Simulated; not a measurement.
# Tb, r2SCAN +U with spin-orbit coupling: a self-consistent calculation at fixed positions

Program: an electronic-structure code (development build), plane waves with its own PAW datasets. The cell is a known structure type with other elements put in, at an estimated volume. It was generated, and needn't be a real material.

## Input

Lengths are in Å, energies in eV and positions fractional. Keys for the starting density, mixing and convergence are left out.

```yaml
crystal:
  lattice:
    - [0.0, 2.495947, 2.495947]
    - [2.495947, 0.0, 2.495947]
    - [2.495947, 2.495947, 0.0]
  atoms:
    - { symbol: Tb, position: [0.0, 0.0, 0.0] }
kpoints:
  mp_grid: { grid: [6, 6, 6], shift: [0.0, 0.0, 0.0] }
magnetization:
  noncollinear: true
  spin_orbit: true
scf:
  occupations: { method: fermi_dirac }
hamiltonian:
  pseudopotentials: { kind: paw_fr }
  xc: r2scan
  hubbard:
    projectors: all-electron-ortho-atomic
    sites: [{ species: Tb, l: f, u_eff: 3.58 }]
basis:
  ecutwfc: 500
```

## Result

- Free energy: -9931.3081 eV per cell, -9931.3081 eV per atom (its zero depends on the PAW datasets)
- Energy extrapolated to zero smearing: -9931.2737 eV per cell
- Valence electrons: 19
- k-points at the start of the run: 112 (the crystal's symmetry wasn't imposed)
- Spin: spinor wavefunctions, with every site's spin moment under 0.01 μB

Electrons near each atom are the smooth valence density's integral over a sphere (radii in Å: Tb 1.40). The spheres may overlap, only waves up to 11 Å⁻¹ are summed, and the values aren't ionic charges.

| Atom | Electrons |
|---|---|
| Tb 1 | 16.76 |

Eigenvalues of the Hubbard occupation matrices (spin and orbital together):

- Tb 1 4f: 0.01 0.01 0.01 0.01 0.05 0.05 1.00 1.00 1.00 1.00 1.00 1.00 1.00 1.00

Long-wave Fourier components of the smooth valence density, as its integral over the cell times exp(-iG·r), in electrons:

| h k l | d, Å | Re | Im |
|---|---|---|---|
| 0 0 1 | 2.882 | 11.1 | 0.00 |
| 0 1 0 | 2.882 | 11.1 | 0.00 |
| 1 0 0 | 2.882 | 11.1 | 0.00 |
| 1 1 1 | 2.882 | 11.1 | 0.00 |
| 0 1 1 | 2.496 | 9.81 | 0.00 |
| 1 0 1 | 2.496 | 9.81 | 0.00 |
| 1 1 0 | 2.496 | 9.81 | 0.00 |
| 0 1 -1 | 1.765 | 6.35 | 0.00 |
| 1 0 -1 | 1.765 | 6.35 | 0.00 |
| 1 1 2 | 1.765 | 6.35 | 0.00 |
| 1 -1 0 | 1.765 | 6.35 | 0.00 |
| 1 2 1 | 1.765 | 6.35 | 0.00 |
| 2 1 1 | 1.765 | 6.35 | 0.00 |
| 0 1 2 | 1.505 | 4.63 | 0.00 |

A later search on this cell and these settings reached a state 5834 meV per atom lower, so the state above isn't the ground state. An open f shell has many self-consistent states, and a run often ends in a higher one.
